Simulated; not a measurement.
# Ge3In8, PBE: a self-consistent calculation at fixed positions

Program: an electronic-structure code (development build), plane waves with its own PAW datasets. The cell is disordered. It was generated, and needn't be a real material.

## Input

Lengths are in Å, energies in eV and positions fractional. Keys for the starting density, mixing and convergence are left out.

```yaml
crystal:
  lattice:
    - [5.962935, -0.49951, -0.311126]
    - [0.058858, 6.012941, -0.583809]
    - [0.342835, 0.761825, 6.49593]
  atoms:
    - { symbol: Ge, position: [0.987066, 0.058257, 0.759532] }
    - { symbol: In, position: [0.629282, 0.707213, 0.728541] }
    - { symbol: In, position: [0.804074, 0.717275, 0.299161] }
    - { symbol: In, position: [0.321364, 0.634209, 0.393257] }
    - { symbol: In, position: [0.146333, 0.069033, 0.365728] }
    - { symbol: Ge, position: [0.446321, 0.110887, 0.682297] }
    - { symbol: Ge, position: [0.788202, 0.312672, 0.49842] }
    - { symbol: In, position: [0.084039, 0.593227, 0.770902] }
    - { symbol: In, position: [0.415881, 0.406161, 0.027169] }
    - { symbol: In, position: [0.467037, 0.938491, 0.07148] }
    - { symbol: In, position: [0.876658, 0.312345, 0.086448] }
kpoints:
  mp_grid: { grid: [3, 3, 3], shift: [0.0, 0.0, 0.0] }
magnetization:
  spin_polarized: false
scf:
  occupations: { method: fermi_dirac }
  lower_state_search: "off"
hamiltonian:
  pseudopotentials: { kind: paw }
  xc: pbe
basis:
  ecutwfc: 420
```

## Result

- Free energy: -57663.5958 eV per cell, -5242.1451 eV per atom (its zero depends on the PAW datasets)
- Energy extrapolated to zero smearing: -57663.5155 eV per cell
- Valence electrons: 146
- k-points at the start of the run: 14
- Spin: not polarised

Electrons near each atom are the smooth valence density's integral over a sphere (radii in Å: Ge 1.40, In 1.40). The spheres may overlap, only waves up to 11 Å⁻¹ are summed, and the values aren't ionic charges.

| Atom | Electrons |
|---|---|
| Ge 1 | 12.89 |
| In 2 | 11.61 |
| In 3 | 11.56 |
| In 4 | 11.59 |
| In 5 | 11.62 |
| Ge 6 | 12.93 |
| Ge 7 | 12.97 |
| In 8 | 11.56 |
| In 9 | 11.60 |
| In 10 | 11.61 |
| In 11 | 11.61 |

Long-wave Fourier components of the smooth valence density, as its integral over the cell times exp(-iG·r), in electrons:

| h k l | d, Å | Re | Im |
|---|---|---|---|
| 0 0 1 | 6.548 | -6.00 | 7.57 |
| 0 1 0 | 6.026 | 1.53 | -5.02 |
| 1 0 0 | 5.978 | -1.30 | 3.03 |
| 0 1 1 | 4.479 | 0.00 | 3.88 |
| 1 0 -1 | 4.432 | -8.00 | -2.95 |
| 1 0 1 | 4.398 | -8.32 | -2.34 |
| 1 -1 0 | 4.396 | -3.61 | 1.76 |
| 0 1 -1 | 4.391 | -5.14 | -9.64 |
| 1 1 0 | 4.106 | 1.88 | -16.4 |
| 1 -1 -1 | 3.684 | 0.19 | 7.44 |
| 1 -1 1 | 3.616 | 0.56 | 5.98 |
| 1 1 1 | 3.492 | -18.1 | 1.60 |
| 1 1 -1 | 3.466 | 0.60 | 11.0 |
| 0 0 2 | 3.274 | -11.5 | -1.83 |

This state isn't known to be the ground state.
